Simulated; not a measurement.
# MgI2, PBE: a self-consistent calculation at fixed positions

Program: an electronic-structure code (development build), plane waves with its own PAW datasets. The cell is strained, with displaced atoms. It was generated, and needn't be a real material.

## Input

Lengths are in Å, energies in eV and positions fractional. Keys for the starting density, mixing and convergence are left out.

```yaml
crystal:
  lattice:
    - [4.092171, -0.09093, -0.017653]
    - [-2.124834, 3.545573, 0.00482]
    - [-0.029163, -0.007643, 6.740637]
  atoms:
    - { symbol: Mg, position: [0.982597, 0.997166, 0.006358] }
    - { symbol: I, position: [0.33652, 0.672454, 0.759057] }
    - { symbol: I, position: [0.653858, 0.330891, 0.237123] }
kpoints:
  mp_grid: { grid: [5, 5, 3], shift: [0.5, 0.0, 0.0] }
magnetization:
  spin_polarized: false
scf:
  occupations: { method: fermi_dirac }
  lower_state_search: "off"
hamiltonian:
  pseudopotentials: { kind: paw }
  xc: pbe
basis:
  ecutwfc: 420
```

## Result

- Free energy: -16952.6418 eV per cell, -5650.8806 eV per atom (its zero depends on the PAW datasets)
- Energy extrapolated to zero smearing: -16952.6418 eV per cell
- Valence electrons: 44
- k-points at the start of the run: 38
- Spin: not polarised

Electrons near each atom are the smooth valence density's integral over a sphere (radii in Å: Mg 1.40, I 1.40). The spheres may overlap, only waves up to 11 Å⁻¹ are summed, and the values aren't ionic charges.

| Atom | Electrons |
|---|---|
| Mg 1 | 8.93 |
| I 2 | 15.17 |
| I 3 | 15.19 |

Long-wave Fourier components of the smooth valence density, as its integral over the cell times exp(-iG·r), in electrons:

| h k l | d, Å | Re | Im |
|---|---|---|---|
| 0 0 1 | 6.740 | 11.1 | -0.31 |
| 1 -1 0 | 3.601 | -3.60 | 0.24 |
| 0 1 0 | 3.498 | -3.42 | 0.25 |
| 1 0 0 | 3.463 | -4.91 | 0.45 |
| 0 0 2 | 3.370 | -14.6 | -1.12 |
| 1 -1 -1 | 3.184 | 25.1 | 1.47 |
| 1 -1 1 | 3.168 | -12.1 | -0.64 |
| 0 1 -1 | 3.108 | 24.7 | 0.02 |
| 0 1 1 | 3.101 | -11.9 | -0.18 |
| 1 0 -1 | 3.091 | -11.2 | 0.74 |
| 1 0 1 | 3.070 | 23.6 | 1.19 |
| 1 -1 -2 | 2.469 | 16.4 | 1.29 |
| 1 -1 2 | 2.453 | 12.2 | 0.45 |
| 0 1 -2 | 2.430 | 16.1 | 0.30 |

This state isn't known to be the ground state.
